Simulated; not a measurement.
# NiSnF6, PBEsol +U: a self-consistent calculation at fixed positions

Program: an electronic-structure code (development build), plane waves with its own PAW datasets. The cell is strained, with displaced atoms. It was generated, and needn't be a real material.

## Input

Lengths are in Å, energies in eV and positions fractional. Keys for the starting density, mixing and convergence are left out.

```yaml
crystal:
  lattice:
    - [2.604986, 4.489031, 0.038362]
    - [-2.613104, 4.493718, -9.0e-06]
    - [-2.57623, 1.519183, 4.572662]
  atoms:
    - { symbol: Ni, position: [0.485914, 0.026139, 0.515987] }
    - { symbol: Sn, position: [0.028219, 0.030292, 0.95821] }
    - { symbol: F, position: [0.453512, 0.559106, 0.212458] }
    - { symbol: F, position: [0.032929, 0.194221, 0.26503] }
    - { symbol: F, position: [0.830919, 0.685009, 0.262731] }
    - { symbol: F, position: [0.584994, 0.464751, 0.736644] }
    - { symbol: F, position: [0.969709, 0.839363, 0.747658] }
    - { symbol: F, position: [0.20599, 0.201679, 0.751205] }
kpoints:
  mp_grid: { grid: [4, 5, 4], shift: [0.5, 0.0, 0.0] }
magnetization:
  spin_polarized: true
scf:
  occupations: { method: fermi_dirac }
hamiltonian:
  pseudopotentials: { kind: paw }
  xc: pbesol
  hubbard:
    projectors: atomic
    sites: [{ species: Ni, l: d, u_eff: 2.13 }]
    double_counting: amf
basis:
  ecutwfc: 420
```

## Result

- Free energy: -16553.4262 eV per cell, -2069.1783 eV per atom (its zero depends on the PAW datasets)
- Energy extrapolated to zero smearing: -16553.4246 eV per cell
- Valence electrons: 74
- k-points at the start of the run: 40
- Spin: collinear
- Total spin moment of the cell: about 2.0 μB

Electrons near each atom are the smooth valence density's integral over a sphere (radii in Å: Ni 1.38, Sn 1.40, F 0.96). The spheres may overlap, only waves up to 11 Å⁻¹ are summed, and the values aren't ionic charges. The spin moments are the program's own, from other spheres that don't overlap.

| Atom | Electrons | Spin moment, μB |
|---|---|---|
| Ni 1 | 16.57 | 1.71 |
| Sn 2 | 13.28 | 0.00 |
| F 3 | 6.64 | 0.03 |
| F 4 | 6.61 | 0.05 |
| F 5 | 6.57 | 0.06 |
| F 6 | 6.65 | 0.03 |
| F 7 | 6.70 | 0.02 |
| F 8 | 6.92 | 0.02 |

Eigenvalues of the Hubbard occupation matrices (spin up; spin down):

- Ni 1 3d: 1.00 1.00 1.00 1.00 1.00; 0.14 0.16 1.00 1.00 1.00

Long-wave Fourier components of the smooth valence density, as the integral over the cell of the density times exp(-iG·r), in electrons:

| h k l | d, Å | Re | Im |
|---|---|---|---|
| 0 0 1 | 4.585 | -5.43 | 4.29 |
| 1 0 0 | 4.306 | 0.53 | -2.33 |
| 0 1 1 | 4.279 | -1.29 | 10.4 |
| 1 1 0 | 4.259 | -1.76 | -7.96 |
| 0 1 0 | 3.789 | 16.7 | -3.93 |
| 1 1 1 | 3.775 | 18.5 | -0.85 |
| 1 0 -1 | 3.741 | 16.9 | -1.43 |
| 1 0 1 | 2.757 | 22.1 | -1.06 |
| 0 1 2 | 2.725 | 25.1 | 0.98 |
| 1 1 -1 | 2.719 | 25.1 | -5.49 |
| 1 -1 -1 | 2.609 | 8.22 | 1.00 |
| 1 2 1 | 2.599 | 5.52 | -9.76 |
| 2 1 0 | 2.595 | 4.25 | -1.68 |
| 0 1 -1 | 2.358 | -9.76 | -5.45 |

This state isn't known to be the ground state.
